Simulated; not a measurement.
# Ni2Cr4O8, r2SCAN +U: a self-consistent calculation at fixed positions

Program: an electronic-structure code (development build), plane waves with its own PAW datasets. The cell is a known structure type with other elements put in, at an estimated volume. It was generated, and needn't be a real material.

## Input

Lengths are in Å, energies in eV and positions fractional. Keys for the starting density, mixing and convergence are left out.

```yaml
crystal:
  lattice:
    - [-2.96172434, 2.96172434, 3.82298617]
    - [2.96172434, -2.96172434, 3.82298617]
    - [2.96172434, 2.96172434, -3.82298617]
  atoms:
    - { symbol: Ni, position: [0.125, 0.875, 0.25] }
    - { symbol: Ni, position: [0.875, 0.125, 0.75] }
    - { symbol: Cr, position: [0.0, 0.5, 0.5] }
    - { symbol: Cr, position: [0.5, 0.5, 0.5] }
    - { symbol: Cr, position: [0.5, 0.5, 0.0] }
    - { symbol: Cr, position: [0.5, 0.0, 0.0] }
    - { symbol: O, position: [0.7152, 0.248, 0.4672] }
    - { symbol: O, position: [0.248, 0.2808, 0.5328] }
    - { symbol: O, position: [0.2808, 0.248, 0.0328] }
    - { symbol: O, position: [0.248, 0.7152, 0.9672] }
    - { symbol: O, position: [0.2848, 0.752, 0.5328] }
    - { symbol: O, position: [0.752, 0.2848, 0.0328] }
    - { symbol: O, position: [0.7192, 0.752, 0.9672] }
    - { symbol: O, position: [0.752, 0.7192, 0.4672] }
kpoints:
  mp_grid: { grid: [4, 4, 4], shift: [0.0, 0.0, 0.0] }
magnetization:
  spin_polarized: false
scf:
  occupations: { method: gaussian, width: 0.0124 }
  lower_state_search: "off"
hamiltonian:
  pseudopotentials: { kind: paw }
  xc: r2scan
  hubbard:
    projectors: all-electron-ortho-atomic
    sites:
      - { species: Cr, l: d, u_eff: 5.89 }
      - { species: Ni, l: d, u_eff: 6.39 }
basis:
  ecutwfc: 500
```

## Result

- Free energy: -29742.8928 eV per cell, -2124.4923 eV per atom (its zero depends on the PAW datasets)
- Energy extrapolated to zero smearing: -29742.8926 eV per cell
- Valence electrons: 140
- k-points at the start of the run: 13
- Spin: not polarised

Electrons near each atom are the smooth valence density's integral over a sphere (radii in Å: Ni 1.38, Cr 1.40, O 0.95). The spheres may overlap, only waves up to 11 Å⁻¹ are summed, and the values aren't ionic charges.

| Atom | Electrons |
|---|---|
| Ni 1 | 18.00 |
| Ni 2 | 18.00 |
| Cr 3 | 14.41 |
| Cr 4 | 14.41 |
| Cr 5 | 14.41 |
| Cr 6 | 14.41 |
| O 7 | 5.85 |
| O 8 | 5.85 |
| O 9 | 5.85 |
| O 10 | 5.85 |
| O 11 | 5.85 |
| O 12 | 5.85 |
| O 13 | 5.85 |
| O 14 | 5.85 |

Eigenvalues of the Hubbard occupation matrices (for one spin):

- Ni 1 3d: 0.24 0.98 0.98 0.99 1.00
- Ni 2 3d: 0.24 0.98 0.98 0.99 1.00
- Cr 3 3d: 0.10 0.22 0.24 0.66 0.97
- Cr 4 3d: 0.10 0.22 0.24 0.66 0.97
- Cr 5 3d: 0.10 0.22 0.24 0.66 0.97
- Cr 6 3d: 0.10 0.22 0.24 0.66 0.97

Long-wave Fourier components of the smooth valence density, as its integral over the cell times exp(-iG·r), in electrons:

| h k l | d, Å | Re | Im |
|---|---|---|---|
| 0 1 0 | 4.683 | -4.88 | 0.00 |
| 0 1 -1 | 4.683 | 4.88 | 0.00 |
| 1 0 0 | 4.683 | -4.88 | 0.00 |
| 1 0 -1 | 4.683 | -4.88 | 0.00 |
| 1 -1 1 | 2.962 | -28.7 | 0.00 |
| 1 -1 -1 | 2.962 | 28.7 | 0.00 |
| 0 2 -1 | 2.824 | -26.1 | 0.00 |
| 1 1 0 | 2.824 | 26.1 | 0.00 |
| 1 1 -2 | 2.824 | -26.1 | 0.00 |
| 2 0 -1 | 2.824 | 26.1 | 0.00 |
| 0 1 1 | 2.503 | 30.2 | 0.00 |
| 0 1 -2 | 2.503 | -30.2 | 0.00 |
| 1 0 1 | 2.503 | -30.2 | 0.00 |
| 1 0 -2 | 2.503 | -30.2 | 0.00 |

A later search on this cell and these settings reached a state 23 meV per atom lower, so the state above isn't the ground state.
